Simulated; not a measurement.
# Hg2Gd2Cs2Se6, PBE: a self-consistent calculation at fixed positions

Program: an electronic-structure code (development build), plane waves with its own PAW datasets. The cell is strained, with displaced atoms. It was generated, and needn't be a real material.

## Input

Lengths are in Å, energies in eV and positions fractional. Keys for the starting density, mixing and convergence are left out.

```yaml
crystal:
  lattice:
    - [4.173752, 0.002795, -0.018202]
    - [2.081688, -8.040611, -0.103988]
    - [0.04729, -0.132843, -10.915815]
  atoms:
    - { symbol: Hg, position: [0.416198, 0.07492, 0.744108] }
    - { symbol: Hg, position: [0.533708, 0.898396, 0.250277] }
    - { symbol: Gd, position: [0.044182, 0.993056, 0.001308] }
    - { symbol: Gd, position: [0.036346, 0.977366, 0.483905] }
    - { symbol: Cs, position: [0.720954, 0.548367, 0.742634] }
    - { symbol: Cs, position: [0.328734, 0.47247, 0.225742] }
    - { symbol: Se, position: [0.427407, 0.245404, 0.951818] }
    - { symbol: Se, position: [0.690271, 0.720567, 0.459261] }
    - { symbol: Se, position: [0.546902, 0.72398, 0.026175] }
    - { symbol: Se, position: [0.322261, 0.262522, 0.524554] }
    - { symbol: Se, position: [0.014506, 0.885292, 0.732506] }
    - { symbol: Se, position: [0.944963, 0.131019, 0.251317] }
kpoints:
  mp_grid: { grid: [5, 3, 2], shift: [0.5, 0.5, 0.5] }
magnetization:
  spin_polarized: false
scf:
  occupations: { method: fermi_dirac }
  lower_state_search: "off"
hamiltonian:
  pseudopotentials: { kind: paw }
  xc: pbe
basis:
  ecutwfc: 420
```

## Result

- Free energy: -90446.0793 eV per cell, -7537.1733 eV per atom (its zero depends on the PAW datasets)
- Energy extrapolated to zero smearing: -90445.2100 eV per cell
- Valence electrons: 190
- k-points at the start of the run: 15
- Spin: not polarised

Electrons near each atom are the smooth valence density's integral over a sphere (radii in Å: Hg 1.40, Gd 1.40, Cs 1.40, Se 1.40). The spheres may overlap, only waves up to 11 Å⁻¹ are summed, and the values aren't ionic charges.

| Atom | Electrons |
|---|---|
| Hg 1 | 18.64 |
| Hg 2 | 18.56 |
| Gd 3 | 15.81 |
| Gd 4 | 15.81 |
| Cs 5 | 6.69 |
| Cs 6 | 6.72 |
| Se 7 | 14.98 |
| Se 8 | 14.99 |
| Se 9 | 15.01 |
| Se 10 | 14.89 |
| Se 11 | 15.15 |
| Se 12 | 15.03 |

Long-wave Fourier components of the smooth valence density, as its integral over the cell times exp(-iG·r), in electrons:

| h k l | d, Å | Re | Im |
|---|---|---|---|
| 0 0 1 | 10.913 | -1.87 | -1.33 |
| 0 1 0 | 8.040 | 64.9 | 5.04 |
| 0 1 1 | 6.549 | 7.47 | 0.37 |
| 0 1 -1 | 6.400 | -8.65 | -3.67 |
| 0 0 2 | 5.457 | 6.20 | 2.37 |
| 0 1 2 | 4.566 | -11.4 | 2.46 |
| 0 1 -2 | 4.465 | -16.2 | -0.58 |
| 1 0 0 | 4.041 | -15.4 | -8.81 |
| 1 1 0 | 4.038 | -10.4 | -11.5 |
| 0 2 0 | 4.020 | -2.12 | -1.65 |
| 1 1 1 | 3.805 | -4.88 | -9.28 |
| 0 2 1 | 3.802 | 3.88 | -0.80 |
| 1 0 1 | 3.793 | 0.25 | -1.69 |
| 1 0 -1 | 3.787 | -28.1 | -4.04 |

This state isn't known to be the ground state.
